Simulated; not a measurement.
# F4, a composed functional: a self-consistent calculation at fixed positions

Program: an electronic-structure code (development build), plane waves with its own PAW datasets. The cell matches entry 9012471 of the Crystallography Open Database, at 1.035 times its volume per atom.

## Input

Lengths are in Å, energies in eV and positions fractional. Keys for the starting density, mixing and convergence are left out.

```yaml
crystal:
  lattice:
    - [2.781963, 1.659062, 0.0]
    - [2.781963, -1.659062, 0.0]
    - [1.553863, 0.0, -7.202776]
  atoms:
    - { symbol: F, position: [0.0504, 0.0504, 0.9004] }
    - { symbol: F, position: [0.9496, 0.9496, 0.0996] }
    - { symbol: F, position: [0.505, 0.505, 0.4] }
    - { symbol: F, position: [0.495, 0.495, 0.6] }
kpoints:
  mp_grid: { grid: [6, 6, 3], shift: [0.5, 0.5, 0.5] }
magnetization:
  spin_polarized: false
scf:
  occupations: { method: gaussian, width: 0.0533 }
  lower_state_search: "off"
hamiltonian:
  pseudopotentials: { kind: paw }
  xc: { exchange: { b88: 0.71, rpw86: 0.29 }, correlation: pbesol }
basis:
  ecutwfc: 420
```

## Result

- Free energy: -3240.3590 eV per cell, -810.0898 eV per atom (its zero depends on the PAW datasets)
- Energy extrapolated to zero smearing: -3240.3590 eV per cell
- Valence electrons: 28
- k-points at the start of the run: 33
- Spin: not polarised

Electrons near each atom are the smooth valence density's integral over a sphere (radii in Å: F 0.96). The spheres may overlap, only waves up to 11 Å⁻¹ are summed, and the values aren't ionic charges.

| Atom | Electrons |
|---|---|
| F 1 | 6.53 |
| F 2 | 6.53 |
| F 3 | 6.53 |
| F 4 | 6.53 |

Long-wave Fourier components of the smooth valence density, as its integral over the cell times exp(-iG·r), in electrons:

| h k l | d, Å | Re | Im |
|---|---|---|---|
| 0 0 2 | 3.601 | 7.09 | 0.00 |
| 0 1 0 | 2.833 | -0.48 | 0.00 |
| 1 0 0 | 2.833 | -0.48 | 0.00 |
| 1 1 1 | 2.742 | 1.50 | 0.00 |
| 0 1 1 | 2.741 | 17.6 | 0.00 |
| 1 0 1 | 2.741 | 17.6 | 0.00 |
| 1 1 0 | 2.719 | 17.7 | 0.00 |
| 0 1 -1 | 2.543 | 13.0 | 0.00 |
| 1 0 -1 | 2.543 | 13.0 | 0.00 |
| 1 1 2 | 2.431 | 10.8 | 0.00 |
| 0 0 3 | 2.401 | 0.06 | 0.00 |
| 1 1 -1 | 2.383 | -4.14 | 0.00 |
| 0 1 2 | 2.356 | 2.27 | 0.00 |
| 1 0 2 | 2.356 | 2.27 | 0.00 |

This state isn't known to be the ground state.
